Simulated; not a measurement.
# Rh4Nd2, a composed functional: a self-consistent calculation at fixed positions

Program: an electronic-structure code (development build), plane waves with its own PAW datasets. The cell is a known structure type with other elements put in, at an estimated volume. It was generated, and needn't be a real material.

## Input

Lengths are in Å, energies in eV and positions fractional. Keys for the starting density, mixing and convergence are left out.

```yaml
crystal:
  lattice:
    - [0.0, 3.904512, 3.904512]
    - [3.904512, 0.0, 3.904512]
    - [3.904512, 3.904512, 0.0]
  atoms:
    - { symbol: Rh, position: [0.625, 0.625, 0.625] }
    - { symbol: Rh, position: [0.125, 0.625, 0.625] }
    - { symbol: Rh, position: [0.625, 0.625, 0.125] }
    - { symbol: Rh, position: [0.625, 0.125, 0.625] }
    - { symbol: Nd, position: [0.0, 0.0, 0.0] }
    - { symbol: Nd, position: [0.25, 0.25, 0.25] }
kpoints:
  mp_grid: { grid: [2, 2, 2], shift: [0, 0, 0] }
magnetization:
  spin_polarized: false
scf:
  occupations: { method: fermi_dirac }
hamiltonian:
  pseudopotentials: { kind: paw }
  xc:
    exchange: hjs_pbesol
    correlation: pbesol
    exx: { coeff: 0.207, omega: 0.158 }
basis:
  ecutwfc: 420
```

## Result

The hybrid ran on the mesh above. Its free energy and density were then corrected to a 4×4×4 mesh, by adding the change that a PBEsol run showed between the two meshes.

- Free energy: -39933.7941 eV per cell, -6655.6324 eV per atom (its zero depends on the PAW datasets)
- Valence electrons: 96
- Spin: not polarised

Electrons near each atom are the smooth valence density's integral over a sphere (radii in Å: Rh 1.40, Nd 1.40). The spheres may overlap, only waves up to 11 Å⁻¹ are summed, and the values aren't ionic charges.

| Atom | Electrons |
|---|---|
| Rh 1 | 16.22 |
| Rh 2 | 16.22 |
| Rh 3 | 16.22 |
| Rh 4 | 16.22 |
| Nd 5 | 11.46 |
| Nd 6 | 11.46 |

Long-wave Fourier components of the smooth valence density, as the integral over the cell of the density times exp(-iG·r), in electrons:

| h k l | d, Å | Re | Im |
|---|---|---|---|
| 0 0 1 | 4.508 | -9.91 | 9.91 |
| 0 1 0 | 4.508 | -9.91 | 9.91 |
| 1 0 0 | 4.508 | -9.91 | 9.91 |
| 1 1 1 | 4.508 | -9.91 | -9.91 |
| 0 1 -1 | 2.761 | 11.4 | 0.00 |
| 1 0 -1 | 2.761 | 11.4 | 0.00 |
| 1 1 2 | 2.761 | 11.4 | 0.00 |
| 1 -1 0 | 2.761 | 11.4 | 0.00 |
| 1 2 1 | 2.761 | 11.4 | 0.00 |
| 2 1 1 | 2.761 | 11.4 | 0.00 |
| 0 1 2 | 2.354 | 16.3 | 16.3 |
| 0 2 1 | 2.354 | 16.3 | 16.3 |
| 1 0 2 | 2.354 | 16.3 | 16.3 |
| 1 1 -1 | 2.354 | 16.3 | -16.3 |

This state isn't known to be the ground state. Spin polarisation was switched off, and a magnetic state may lie much lower.
